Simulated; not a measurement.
# La3Br3GaFeAlF5, a composed functional: a self-consistent calculation at fixed positions

Program: an electronic-structure code (development build), plane waves with its own PAW datasets. The cell is a stack of two films. It was generated, and needn't be a real material.

## Input

Lengths are in Å, energies in eV and positions fractional. Keys for the starting density, mixing and convergence are left out.

```yaml
crystal:
  lattice:
    - [5.514751, 0.090579, -0.115379]
    - [0.187133, 5.390374, -0.064422]
    - [-0.21513, -0.11639, 10.14987]
  atoms:
    - { symbol: La, position: [0.768951, 0.983699, 0.50357] }
    - { symbol: La, position: [0.28268, 0.513693, 0.495956] }
    - { symbol: La, position: [0.27781, 0.005613, 0.162379] }
    - { symbol: Br, position: [0.765652, 0.985519, 0.162391] }
    - { symbol: Br, position: [0.791787, 0.490133, 0.515113] }
    - { symbol: Br, position: [0.258372, 0.477576, 0.177044] }
    - { symbol: Ga, position: [0.268969, 6.1e-05, 0.497678] }
    - { symbol: Fe, position: [0.748715, 0.225149, 0.870081] }
    - { symbol: Al, position: [0.260767, 0.74012, 0.845998] }
    - { symbol: F, position: [0.482277, 0.977153, 0.858359] }
    - { symbol: F, position: [0.015555, 0.475276, 0.866257] }
    - { symbol: F, position: [0.136035, 0.868669, 0.719389] }
    - { symbol: F, position: [0.484251, 0.516485, 0.794177] }
    - { symbol: F, position: [0.009756, 0.944542, 0.913777] }
kpoints:
  mp_grid: { grid: [3, 4, 2], shift: [0.5, 0.5, 0.0] }
magnetization:
  spin_polarized: true
scf:
  occupations: { method: fermi_dirac }
hamiltonian:
  pseudopotentials: { kind: paw }
  xc:
    exchange: { pbe: { weight: 1.0, kappa: 0.712, mu: 0.1698 } }
    correlation: { pbe: { weight: 1.0, beta: 0.0825 } }
basis:
  ecutwfc: 420
```

## Result

- Free energy: -39590.4796 eV per cell, -2827.8914 eV per atom (its zero depends on the PAW datasets)
- Energy extrapolated to zero smearing: -39590.3954 eV per cell
- Valence electrons: 121
- k-points at the start of the run: 12
- Spin: collinear
- Total spin moment of the cell: about 3.3 μB

Electrons near each atom are the smooth valence density's integral over a sphere (radii in Å: La 1.40, Br 1.40, Ga 1.40, Fe 1.40, Al 1.40, F 0.96). The spheres may overlap, only waves up to 11 Å⁻¹ are summed, and the values aren't ionic charges. The spin moments are the program's own, from other spheres that don't overlap.

| Atom | Electrons | Spin moment, μB |
|---|---|---|
| La 1 | 8.43 | -0.02 |
| La 2 | 8.45 | 0.00 |
| La 3 | 8.37 | -0.01 |
| Br 4 | 6.20 | 0.00 |
| Br 5 | 6.40 | 0.00 |
| Br 6 | 6.26 | 0.00 |
| Ga 7 | 12.35 | 0.00 |
| Fe 8 | 15.13 | 3.03 |
| Al 9 | 4.66 | 0.00 |
| F 10 | 6.74 | 0.03 |
| F 11 | 6.69 | 0.03 |
| F 12 | 6.82 | 0.00 |
| F 13 | 6.73 | 0.02 |
| F 14 | 6.74 | 0.03 |

Long-wave Fourier components of the smooth valence density, as its integral over the cell times exp(-iG·r), in electrons:

| h k l | d, Å | Re | Im |
|---|---|---|---|
| 0 0 1 | 10.141 | -0.07 | 21.3 |
| 1 0 0 | 5.505 | 2.35 | -8.86 |
| 0 1 0 | 5.386 | 20.2 | -4.09 |
| 0 0 2 | 5.071 | 10.5 | 19.1 |
| 1 0 -1 | 4.924 | 12.8 | 9.16 |
| 0 1 -1 | 4.800 | -0.50 | -5.40 |
| 1 0 1 | 4.757 | -5.99 | 13.4 |
| 0 1 1 | 4.714 | 3.29 | -11.7 |
| 1 1 0 | 3.950 | 17.6 | 1.30 |
| 1 0 -2 | 3.808 | 19.0 | 0.12 |
| 1 -1 0 | 3.756 | -14.2 | -4.37 |
| 1 1 -1 | 3.739 | 4.44 | -10.6 |
| 0 1 -2 | 3.733 | -3.14 | 0.44 |
| 1 0 2 | 3.655 | -9.69 | 2.01 |

This state isn't known to be the ground state.
